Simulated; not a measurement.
# Pd5ZnSe, HSE06: a self-consistent calculation at fixed positions

Program: an electronic-structure code (development build), plane waves with its own PAW datasets. The cell is strained, with displaced atoms. It was generated, and needn't be a real material.

## Input

Lengths are in Å, energies in eV and positions fractional. Keys for the starting density, mixing and convergence are left out.

```yaml
crystal:
  lattice:
    - [3.954499, -0.009527, -0.010005]
    - [-0.009527, 3.994824, -0.005624]
    - [-0.017572, -0.009877, 7.089797]
  atoms:
    - { symbol: Pd, position: [0.517543, 0.016518, 0.743367] }
    - { symbol: Pd, position: [0.998133, 0.485416, 0.708858] }
    - { symbol: Pd, position: [0.428189, 0.963306, 0.287168] }
    - { symbol: Pd, position: [0.930757, 0.537713, 0.252933] }
    - { symbol: Pd, position: [0.043419, 0.953983, 0.02774] }
    - { symbol: Zn, position: [0.507827, 0.455058, 0.036633] }
    - { symbol: Se, position: [0.994197, 0.016271, 0.506269] }
kpoints:
  mp_grid: { grid: [3, 3, 2], shift: [0, 0, 0] }
magnetization:
  spin_polarized: false
scf:
  occupations: { method: gaussian, width: 0.0208 }
hamiltonian:
  pseudopotentials: { kind: paw }
  xc: hse06
basis:
  ecutwfc: 420
```

## Result

The hybrid ran on the mesh above. Its free energy and density were then corrected to a 5×5×3 mesh, by adding the change that a PBE run showed between the two meshes.

- Free energy: -43666.9582 eV per cell, -6238.1369 eV per atom (its zero depends on the PAW datasets)
- Valence electrons: 118
- k-points at the start of the run: 10
- Spin: not polarised

Electrons near each atom are the smooth valence density's integral over a sphere (radii in Å: Pd 1.40, Zn 1.40, Se 1.40). The spheres may overlap, only waves up to 11 Å⁻¹ are summed, and the values aren't ionic charges.

| Atom | Electrons |
|---|---|
| Pd 1 | 17.36 |
| Pd 2 | 17.39 |
| Pd 3 | 17.61 |
| Pd 4 | 17.62 |
| Pd 5 | 17.57 |
| Zn 6 | 11.42 |
| Se 7 | 15.36 |

Long-wave Fourier components of the smooth valence density, as its integral over the cell times exp(-iG·r), in electrons:

| h k l | d, Å | Re | Im |
|---|---|---|---|
| 0 0 1 | 7.090 | 3.40 | -4.92 |
| 0 1 0 | 3.995 | 16.5 | 3.75 |
| 1 0 0 | 3.954 | 16.4 | -1.33 |
| 0 0 2 | 3.545 | -16.9 | -10.7 |
| 0 1 -1 | 3.485 | -16.4 | 0.96 |
| 0 1 1 | 3.476 | 0.71 | 3.04 |
| 1 0 -1 | 3.461 | -6.38 | -1.92 |
| 1 0 1 | 3.446 | -10.6 | -2.71 |
| 1 -1 0 | 2.817 | -14.3 | -15.5 |
| 1 1 0 | 2.804 | -11.9 | -6.57 |
| 0 1 -2 | 2.655 | 14.1 | -10.5 |
| 0 1 2 | 2.648 | 10.5 | 4.88 |
| 1 0 -2 | 2.646 | 11.2 | 5.44 |
| 1 0 2 | 2.633 | 13.8 | -12.4 |

This state isn't known to be the ground state.
